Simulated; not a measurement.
# Ir10Bi6, r2SCAN: a self-consistent calculation at fixed positions

Program: an electronic-structure code (development build), plane waves with its own PAW datasets. The cell is a known structure type with other elements put in, at an estimated volume. It was generated, and needn't be a real material.

## Input

Lengths are in Å, energies in eV and positions fractional. Keys for the starting density, mixing and convergence are left out.

```yaml
crystal:
  lattice:
    - [11.366462, 0.0, 0.0]
    - [0.0, 5.776061, 0.0]
    - [0.0, 0.0, 4.372272]
  atoms:
    - { symbol: Ir, position: [0.23, 0.09, 0.0] }
    - { symbol: Ir, position: [0.77, 0.91, 0.0] }
    - { symbol: Ir, position: [0.73, 0.41, 0.0] }
    - { symbol: Ir, position: [0.27, 0.59, 0.0] }
    - { symbol: Bi, position: [0.15, 0.34, 0.5] }
    - { symbol: Bi, position: [0.85, 0.66, 0.5] }
    - { symbol: Bi, position: [0.65, 0.16, 0.5] }
    - { symbol: Bi, position: [0.35, 0.84, 0.5] }
    - { symbol: Ir, position: [0.0, 0.5, 0.0] }
    - { symbol: Ir, position: [0.5, 0.0, 0.0] }
    - { symbol: Ir, position: [0.39, 0.32, 0.5] }
    - { symbol: Ir, position: [0.61, 0.68, 0.5] }
    - { symbol: Ir, position: [0.89, 0.18, 0.5] }
    - { symbol: Ir, position: [0.11, 0.82, 0.5] }
    - { symbol: Bi, position: [0.0, 0.0, 0.0] }
    - { symbol: Bi, position: [0.5, 0.5, 0.0] }
kpoints:
  mp_grid: { grid: [2, 3, 4], shift: [0.0, 0.5, 0.0] }
magnetization:
  spin_polarized: false
scf:
  occupations: { method: cold, width: 0.1134 }
  lower_state_search: "off"
hamiltonian:
  pseudopotentials: { kind: paw }
  xc: r2scan
basis:
  ecutwfc: 500
```

## Result

- Free energy: -193942.5564 eV per cell, -12121.4098 eV per atom (its zero depends on the PAW datasets)
- Energy extrapolated to zero smearing: -193942.5655 eV per cell
- Valence electrons: 260
- k-points at the start of the run: 12
- Spin: not polarised

Electrons near each atom are the smooth valence density's integral over a sphere (radii in Å: Ir 1.40, Bi 1.40). The spheres may overlap, only waves up to 11 Å⁻¹ are summed, and the values aren't ionic charges.

| Atom | Electrons |
|---|---|
| Ir 1 | 16.00 |
| Ir 2 | 16.00 |
| Ir 3 | 16.00 |
| Ir 4 | 16.00 |
| Bi 5 | 13.00 |
| Bi 6 | 13.00 |
| Bi 7 | 13.00 |
| Bi 8 | 13.00 |
| Ir 9 | 15.87 |
| Ir 10 | 15.87 |
| Ir 11 | 16.01 |
| Ir 12 | 16.01 |
| Ir 13 | 16.01 |
| Ir 14 | 16.01 |
| Bi 15 | 13.18 |
| Bi 16 | 13.18 |

Long-wave Fourier components of the smooth valence density, as its integral over the cell times exp(-iG·r), in electrons:

| h k l | d, Å | Re | Im |
|---|---|---|---|
| 2 0 0 | 5.683 | -6.99 | 0.00 |
| 1 1 0 | 5.149 | 4.93 | 0.00 |
| 1 -1 0 | 5.149 | 4.93 | 0.00 |
| 0 0 1 | 4.372 | 4.84 | 0.00 |
| 2 1 0 | 4.051 | 5.20 | 0.00 |
| 2 -1 0 | 4.051 | -5.20 | 0.00 |
| 2 0 1 | 3.465 | -0.45 | 0.00 |
| 2 0 -1 | 3.465 | -0.45 | 0.00 |
| 1 1 1 | 3.333 | -3.25 | 0.00 |
| 1 1 -1 | 3.333 | -3.25 | 0.00 |
| 1 -1 1 | 3.333 | -3.25 | 0.00 |
| 1 -1 -1 | 3.333 | -3.25 | 0.00 |
| 3 1 0 | 3.168 | -9.26 | 0.00 |
| 3 -1 0 | 3.168 | -9.26 | 0.00 |

This state isn't known to be the ground state.
